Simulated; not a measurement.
# Ge8, r2SCAN: a self-consistent calculation at fixed positions

Program: an electronic-structure code (development build), plane waves with its own PAW datasets. The cell is strained, with displaced atoms. It was generated, and needn't be a real material.

## Input

Lengths are in Å, energies in eV and positions fractional. Keys for the starting density, mixing and convergence are left out.

```yaml
crystal:
  lattice:
    - [-2.778512, 5.56865, 2.795057]
    - [2.769833, -2.782084, 5.576954]
    - [2.851561, 2.829442, -0.017185]
  atoms:
    - { symbol: Ge, position: [0.991928, 0.993328, 0.962308] }
    - { symbol: Ge, position: [0.01021, 0.487765, 0.499194] }
    - { symbol: Ge, position: [0.49455, 0.755048, 0.726921] }
    - { symbol: Ge, position: [0.534367, 0.244374, 0.229449] }
    - { symbol: Ge, position: [0.081041, 0.183, 0.46693] }
    - { symbol: Ge, position: [0.090973, 0.624256, 0.017499] }
    - { symbol: Ge, position: [0.606346, 0.915198, 0.23371] }
    - { symbol: Ge, position: [0.617656, 0.396826, 0.706062] }
kpoints:
  mp_grid: { grid: [3, 3, 5], shift: [0.5, 0.0, 0.5] }
magnetization:
  spin_polarized: false
scf:
  occupations: { method: cold, width: 0.0127 }
  lower_state_search: "off"
hamiltonian:
  pseudopotentials: { kind: paw }
  xc: r2scan
basis:
  ecutwfc: 500
```

## Result

- Free energy: -34419.0354 eV per cell, -4302.3794 eV per atom (its zero depends on the PAW datasets)
- Energy extrapolated to zero smearing: -34419.0352 eV per cell
- Valence electrons: 112
- k-points at the start of the run: 23
- Spin: not polarised

Electrons near each atom are the smooth valence density's integral over a sphere (radii in Å: Ge 1.40). The spheres may overlap, only waves up to 11 Å⁻¹ are summed, and the values aren't ionic charges.

| Atom | Electrons |
|---|---|
| Ge 1 | 13.02 |
| Ge 2 | 13.58 |
| Ge 3 | 13.12 |
| Ge 4 | 13.17 |
| Ge 5 | 13.21 |
| Ge 6 | 13.28 |
| Ge 7 | 13.30 |
| Ge 8 | 13.15 |

Long-wave Fourier components of the smooth valence density, as its integral over the cell times exp(-iG·r), in electrons:

| h k l | d, Å | Re | Im |
|---|---|---|---|
| 0 1 0 | 6.721 | -2.13 | -4.33 |
| 1 0 0 | 6.446 | 2.65 | 5.45 |
| 1 -1 0 | 5.105 | -7.89 | 6.22 |
| 1 1 0 | 4.302 | -1.41 | 0.97 |
| 0 0 1 | 3.848 | -2.17 | -1.36 |
| 1 0 1 | 3.823 | 1.44 | -0.31 |
| 0 1 1 | 3.408 | 1.59 | 2.66 |
| 1 -1 1 | 3.404 | 1.25 | 0.73 |
| 0 2 0 | 3.361 | 0.92 | 3.29 |
| 0 1 -1 | 3.274 | 22.3 | 31.2 |
| 1 1 1 | 3.248 | 36.0 | 44.6 |
| 2 0 0 | 3.223 | 51.8 | -41.3 |
| 1 -2 0 | 3.212 | 49.0 | 32.7 |
| 2 -1 0 | 3.120 | 8.47 | 5.33 |

This state isn't known to be the ground state.
